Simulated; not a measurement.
# Ga4Cu2, PBE: a self-consistent calculation at fixed positions

Program: an electronic-structure code (development build), plane waves with its own PAW datasets. The cell is a slab in vacuum. It was generated, and needn't be a real material.

## Input

Lengths are in Å, energies in eV and positions fractional. Keys for the starting density, mixing and convergence are left out.

```yaml
crystal:
  lattice:
    - [2.862705, 0.0, 0.0]
    - [-0.00552, -2.80257, 0.0]
    - [0.0, 0.0, 23.763783]
  atoms:
    - { symbol: Ga, position: [0.474007, 0.510952, 0.113552] }
    - { symbol: Ga, position: [0.545824, 0.573711, 0.370189] }
    - { symbol: Ga, position: [0.543517, 0.569164, 0.203953] }
    - { symbol: Ga, position: [0.489411, 0.649902, 0.468741] }
    - { symbol: Cu, position: [0.948582, 0.935908, 0.035638] }
    - { symbol: Cu, position: [0.976506, 0.056541, 0.290349] }
kpoints:
  mp_grid: { grid: [6, 6, 1], shift: [0.0, 0.5, 0.0] }
magnetization:
  spin_polarized: false
scf:
  occupations: { method: fermi_dirac }
  lower_state_search: "off"
hamiltonian:
  pseudopotentials: { kind: paw }
  xc: pbe
basis:
  ecutwfc: 420
```

## Result

- Free energy: -28380.6204 eV per cell, -4730.1034 eV per atom (its zero depends on the PAW datasets)
- Energy extrapolated to zero smearing: -28380.5769 eV per cell
- Valence electrons: 90
- k-points at the start of the run: 18
- Spin: not polarised

Electrons near each atom are the smooth valence density's integral over a sphere (radii in Å: Ga 1.40, Cu 1.40). The spheres may overlap, only waves up to 11 Å⁻¹ are summed, and the values aren't ionic charges.

| Atom | Electrons |
|---|---|
| Ga 1 | 12.16 |
| Ga 2 | 12.00 |
| Ga 3 | 12.08 |
| Ga 4 | 11.82 |
| Cu 5 | 18.17 |
| Cu 6 | 18.31 |

Long-wave Fourier components of the smooth valence density, as its integral over the cell times exp(-iG·r), in electrons:

| h k l | d, Å | Re | Im |
|---|---|---|---|
| 0 0 1 | 23.764 | 5.63 | -55.2 |
| 0 0 2 | 11.882 | 2.64 | -0.98 |
| 0 0 3 | 7.921 | 10.1 | -15.1 |
| 0 0 4 | 5.941 | 10.4 | -14.5 |
| 0 0 5 | 4.753 | -7.46 | -17.4 |
| 0 0 6 | 3.961 | 5.95 | -1.04 |
| 0 0 7 | 3.395 | -0.91 | -17.7 |
| 0 0 8 | 2.970 | 0.49 | -4.57 |
| 1 0 0 | 2.863 | -6.91 | 9.50 |
| 1 0 1 | 2.842 | 21.0 | 7.39 |
| 1 0 -1 | 2.842 | 8.81 | -2.76 |
| 0 1 0 | 2.803 | -3.40 | 15.8 |
| 0 1 1 | 2.783 | 15.4 | 2.83 |
| 0 1 -1 | 2.783 | 6.14 | -5.70 |

This state isn't known to be the ground state.
